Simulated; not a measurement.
# Ni4Sc2, HSE06: a self-consistent calculation at fixed positions

Program: an electronic-structure code (development build), plane waves with its own PAW datasets. The cell matches entry 1523497 of the Crystallography Open Database, at 1.009 times its volume per atom.

## Input

Lengths are in Å, energies in eV and positions fractional. Keys for the starting density, mixing and convergence are left out.

```yaml
crystal:
  lattice:
    - [0.0, 3.473209, 3.473209]
    - [3.473209, 0.0, 3.473209]
    - [3.473209, 3.473209, 0.0]
  atoms:
    - { symbol: Ni, position: [0.625, 0.625, 0.625] }
    - { symbol: Ni, position: [0.125, 0.625, 0.625] }
    - { symbol: Ni, position: [0.625, 0.625, 0.125] }
    - { symbol: Ni, position: [0.625, 0.125, 0.625] }
    - { symbol: Sc, position: [0.0, 0.0, 0.0] }
    - { symbol: Sc, position: [0.25, 0.25, 0.25] }
kpoints:
  mp_grid: { grid: [3, 3, 3], shift: [0, 0, 0] }
magnetization:
  spin_polarized: false
scf:
  occupations: { method: fermi_dirac }
hamiltonian:
  pseudopotentials: { kind: paw }
  xc: hse06
basis:
  ecutwfc: 420
```

## Result

The hybrid ran on the mesh above. Its free energy and density were then corrected to a 5×5×5 mesh, by adding the change that a PBE run showed between the two meshes.

- Free energy: -27625.1464 eV per cell, -4604.1911 eV per atom (its zero depends on the PAW datasets)
- Valence electrons: 94
- k-points at the start of the run: 4
- Spin: not polarised

Electrons near each atom are the smooth valence density's integral over a sphere (radii in Å: Ni 1.38, Sc 1.40). The spheres may overlap, only waves up to 11 Å⁻¹ are summed, and the values aren't ionic charges.

| Atom | Electrons |
|---|---|
| Ni 1 | 18.00 |
| Ni 2 | 18.00 |
| Ni 3 | 18.00 |
| Ni 4 | 18.00 |
| Sc 5 | 9.40 |
| Sc 6 | 9.40 |

Long-wave Fourier components of the smooth valence density, as its integral over the cell times exp(-iG·r), in electrons:

| h k l | d, Å | Re | Im |
|---|---|---|---|
| 0 0 1 | 4.011 | -14.0 | 14.0 |
| 0 1 0 | 4.011 | -14.0 | 14.0 |
| 1 0 0 | 4.011 | -14.0 | 14.0 |
| 1 1 1 | 4.011 | -14.0 | -14.0 |
| 1 1 2 | 2.456 | 10.3 | 0.00 |
| 1 2 1 | 2.456 | 10.3 | 0.00 |
| 1 -1 0 | 2.456 | 10.3 | 0.00 |
| 2 1 1 | 2.456 | 10.3 | 0.00 |
| 0 1 -1 | 2.456 | 10.3 | 0.00 |
| 1 0 -1 | 2.456 | 10.3 | 0.00 |
| 0 1 2 | 2.094 | 19.7 | 19.7 |
| 0 2 1 | 2.094 | 19.7 | 19.7 |
| 1 0 2 | 2.094 | 19.7 | 19.7 |
| 1 2 0 | 2.094 | 19.7 | 19.7 |

This state isn't known to be the ground state.
